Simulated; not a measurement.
# Ti3S6Ru, r2SCAN: a self-consistent calculation at fixed positions

Program: an electronic-structure code (development build), plane waves with its own PAW datasets. The cell is a known structure type with other elements put in, then strained and with its atoms displaced. It was generated, and needn't be a real material.

## Input

Lengths are in Å, energies in eV and positions fractional. Keys for the starting density, mixing and convergence are left out.

```yaml
crystal:
  lattice:
    - [5.834938, -0.006648, 0.023275]
    - [-2.923226, 5.194454, -0.004389]
    - [-2.896984, 1.741758, 5.643007]
  atoms:
    - { symbol: Ti, position: [0.355564, 0.649672, 0.00492] }
    - { symbol: Ti, position: [0.648672, 0.314678, 0.987783] }
    - { symbol: S, position: [0.579866, 0.748505, 0.752575] }
    - { symbol: S, position: [0.260031, 0.069913, 0.758153] }
    - { symbol: S, position: [0.935983, 0.449411, 0.737914] }
    - { symbol: S, position: [0.409608, 0.241564, 0.252348] }
    - { symbol: S, position: [0.814942, 0.933935, 0.248561] }
    - { symbol: S, position: [0.091472, 0.536977, 0.293144] }
    - { symbol: Ti, position: [0.985691, 0.036016, 0.958321] }
    - { symbol: Ru, position: [0.527612, 0.513369, 0.508198] }
kpoints:
  mp_grid: { grid: [4, 4, 3], shift: [0.0, 0.5, 0.5] }
magnetization:
  spin_polarized: false
scf:
  occupations: { method: cold, width: 0.0172 }
  lower_state_search: "off"
hamiltonian:
  pseudopotentials: { kind: paw }
  xc: r2scan
basis:
  ecutwfc: 500
```

## Result

- Free energy: -18851.0442 eV per cell, -1885.1044 eV per atom (its zero depends on the PAW datasets)
- Energy extrapolated to zero smearing: -18851.0441 eV per cell
- Valence electrons: 88
- k-points at the start of the run: 24
- Spin: not polarised

Electrons near each atom are the smooth valence density's integral over a sphere (radii in Å: Ti 1.40, S 1.32, Ru 1.40). The spheres may overlap, only waves up to 11 Å⁻¹ are summed, and the values aren't ionic charges.

| Atom | Electrons |
|---|---|
| Ti 1 | 11.18 |
| Ti 2 | 11.10 |
| S 3 | 5.61 |
| S 4 | 5.54 |
| S 5 | 5.63 |
| S 6 | 5.49 |
| S 7 | 5.48 |
| S 8 | 5.36 |
| Ti 9 | 11.21 |
| Ru 10 | 15.32 |

Long-wave Fourier components of the smooth valence density, as its integral over the cell times exp(-iG·r), in electrons:

| h k l | d, Å | Re | Im |
|---|---|---|---|
| 0 0 1 | 5.652 | 14.9 | 3.87 |
| 0 1 0 | 4.960 | -13.4 | -2.61 |
| 1 0 0 | 4.879 | -13.2 | 1.97 |
| 1 -1 -1 | 4.869 | -11.4 | 3.81 |
| 0 1 1 | 4.433 | 12.4 | -2.92 |
| 1 -1 0 | 4.376 | 14.5 | 2.70 |
| 1 0 -1 | 4.343 | 9.85 | -0.73 |
| 0 1 -1 | 3.279 | 11.9 | -4.58 |
| 1 0 1 | 3.269 | 6.35 | -0.68 |
| 1 -1 -2 | 3.249 | 9.82 | 0.92 |
| 1 -2 -1 | 2.979 | 24.2 | -0.74 |
| 1 1 0 | 2.974 | 22.9 | -1.67 |
| 2 -1 -1 | 2.917 | 21.6 | -1.47 |
| 0 1 2 | 2.843 | -8.29 | 2.49 |

This state isn't known to be the ground state.
